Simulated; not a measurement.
# F6NiTi, PBE: a self-consistent calculation at fixed positions

Program: an electronic-structure code (development build), plane waves with its own PAW datasets. The cell is a known structure type with other elements put in, at an estimated volume. It was generated, and needn't be a real material.

## Input

Lengths are in Å, energies in eV and positions fractional. Keys for the starting density, mixing and convergence are left out.

```yaml
crystal:
  lattice:
    - [0.0, 3.966029, 3.966029]
    - [3.966029, 0.0, 3.966029]
    - [3.966029, 3.966029, 0.0]
  atoms:
    - { symbol: F, position: [0.24575, 0.75425, 0.24575] }
    - { symbol: F, position: [0.24575, 0.75425, 0.75425] }
    - { symbol: F, position: [0.75425, 0.24575, 0.75425] }
    - { symbol: F, position: [0.75425, 0.24575, 0.24575] }
    - { symbol: F, position: [0.24575, 0.24575, 0.75425] }
    - { symbol: F, position: [0.75425, 0.75425, 0.24575] }
    - { symbol: Ni, position: [0.0, 0.0, 0.0], spin: 2, spin_axis: [1.0, 0.0, 0.0] }
    - { symbol: Ti, position: [0.5, 0.5, 0.5], spin: 1, spin_axis: [-0.5, 0.86602, 0.0] }
kpoints:
  mp_grid: { grid: [4, 4, 4], shift: [0.0, 0.0, 0.0] }
magnetization:
  noncollinear: true
  spin_orbit: false
scf:
  occupations: { method: cold, width: 0.1096 }
hamiltonian:
  pseudopotentials: { kind: paw }
  xc: pbe
basis:
  ecutwfc: 420
```

## Result

- Free energy: -13194.2228 eV per cell, -1649.2779 eV per atom (its zero depends on the PAW datasets)
- Energy extrapolated to zero smearing: -13194.2228 eV per cell
- Valence electrons: 72
- k-points at the start of the run: 8
- Spin: spinor wavefunctions
- Total spin moment of the cell: about (2.0, 0.0, 0.0) μB

Electrons near each atom are the smooth valence density's integral over a sphere (radii in Å: F 0.96, Ni 1.38, Ti 1.40). The spheres may overlap, only waves up to 11 Å⁻¹ are summed, and the values aren't ionic charges. The spin moments are the program's own, under a smooth weight round each atom that overlaps its neighbours', so an atom can show some of a neighbour's spin and they needn't add up to the total.

| Atom | Electrons | Spin moment (x, y, z), μB |
|---|---|---|
| F 1 | 6.69 | 0.11, 0.00, 0.00 |
| F 2 | 6.69 | 0.11, 0.00, 0.00 |
| F 3 | 6.69 | 0.11, 0.00, 0.00 |
| F 4 | 6.69 | 0.11, 0.00, 0.00 |
| F 5 | 6.69 | 0.11, 0.00, 0.00 |
| F 6 | 6.69 | 0.11, 0.00, 0.00 |
| Ni 7 | 17.84 | 1.68, 0.03, 0.00 |
| Ti 8 | 11.03 | 0.06, 0.00, 0.00 |

Long-wave Fourier components of the smooth valence density, as the integral over the cell of the density times exp(-iG·r), in electrons:

| h k l | d, Å | Re | Im |
|---|---|---|---|
| 1 1 1 | 4.580 | 7.45 | 0.00 |
| 0 1 0 | 4.580 | 7.45 | 0.00 |
| 1 0 0 | 4.580 | 7.45 | 0.00 |
| 0 0 1 | 4.580 | 7.45 | 0.00 |
| 0 1 1 | 3.966 | 35.3 | 0.00 |
| 1 0 1 | 3.966 | 35.3 | 0.00 |
| 1 1 0 | 3.966 | 35.3 | 0.00 |
| 1 1 2 | 2.804 | 9.09 | 0.00 |
| 1 2 1 | 2.804 | 9.09 | 0.00 |
| 1 -1 0 | 2.804 | 9.09 | 0.00 |
| 2 1 1 | 2.804 | 9.09 | 0.00 |
| 0 1 -1 | 2.804 | 9.09 | 0.00 |
| 1 0 -1 | 2.804 | 9.09 | 0.00 |
| 0 1 2 | 2.392 | 5.82 | 0.00 |

This state isn't known to be the ground state.
